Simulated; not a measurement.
# Cr2O4H2, PBE: a self-consistent calculation at fixed positions

Program: an electronic-structure code (development build), plane waves with its own PAW datasets. The cell is strained, with displaced atoms. It was generated, and needn't be a real material.

## Input

Lengths are in Å, energies in eV and positions fractional. Keys for the starting density, mixing and convergence are left out.

```yaml
crystal:
  lattice:
    - [4.941381, -0.018113, -0.06085]
    - [-0.016002, 4.447826, 0.011317]
    - [-0.037013, 0.007791, 3.058515]
  atoms:
    - { symbol: Cr, position: [0.98807, 0.265859, 0.982217] }
    - { symbol: Cr, position: [0.516124, 0.748483, 0.516529] }
    - { symbol: O, position: [0.345976, 0.510403, 0.000839] }
    - { symbol: O, position: [0.854494, 0.494227, 0.492817] }
    - { symbol: O, position: [0.640068, 0.028667, 0.00986] }
    - { symbol: O, position: [0.132911, 0.971838, 0.517419] }
    - { symbol: H, position: [0.46204, 0.222261, 0.980174] }
    - { symbol: H, position: [0.977458, 0.78527, 0.507497] }
kpoints:
  mp_grid: { grid: [4, 4, 6], shift: [0.5, 0.5, 0.0] }
magnetization:
  spin_polarized: true
  magnetic_field: -33.08
scf:
  occupations: { method: gaussian, width: 0.0399 }
hamiltonian:
  pseudopotentials: { kind: paw }
  xc: pbe
basis:
  ecutwfc: 420
```

## Result

- Free energy: -9059.0753 eV per cell, -1132.3844 eV per atom (its zero depends on the PAW datasets)
- Energy extrapolated to zero smearing: -9059.0753 eV per cell
- Valence electrons: 54
- k-points at the start of the run: 48
- Spin: collinear
- Total spin moment of the cell: about -6.0 μB

Electrons near each atom are the smooth valence density's integral over a sphere (radii in Å: Cr 1.40, O 0.95, H 0.66). The spheres may overlap, only waves up to 11 Å⁻¹ are summed, and the values aren't ionic charges. The spin moments are the program's own, from other spheres that don't overlap.

| Atom | Electrons | Spin moment, μB |
|---|---|---|
| Cr 1 | 13.77 | -2.36 |
| Cr 2 | 13.60 | -2.49 |
| O 3 | 5.70 | 0.01 |
| O 4 | 5.76 | 0.00 |
| O 5 | 5.75 | 0.01 |
| O 6 | 5.75 | 0.01 |
| H 7 | 0.67 | -0.01 |
| H 8 | 0.81 | -0.01 |

Long-wave Fourier components of the smooth valence density, as the integral over the cell of the density times exp(-iG·r), in electrons:

| h k l | d, Å | Re | Im |
|---|---|---|---|
| 1 0 0 | 4.940 | 0.47 | 1.94 |
| 0 1 0 | 4.448 | -1.14 | 0.19 |
| 1 -1 0 | 3.317 | -2.12 | 17.8 |
| 1 1 0 | 3.294 | 0.35 | -17.4 |
| 0 0 1 | 3.058 | 0.00 | 2.10 |
| 1 0 -1 | 2.629 | 5.32 | -1.26 |
| 1 0 1 | 2.572 | 6.24 | -0.45 |
| 0 1 1 | 2.526 | -0.76 | -17.8 |
| 0 1 -1 | 2.514 | -0.68 | -18.4 |
| 2 0 0 | 2.470 | 13.2 | -0.46 |
| 1 -1 -1 | 2.271 | -1.54 | 10.5 |
| 1 1 -1 | 2.255 | -1.79 | 10.3 |
| 1 1 1 | 2.227 | 1.92 | 10.9 |
| 1 -1 1 | 2.226 | -3.85 | 11.1 |

This state isn't known to be the ground state.
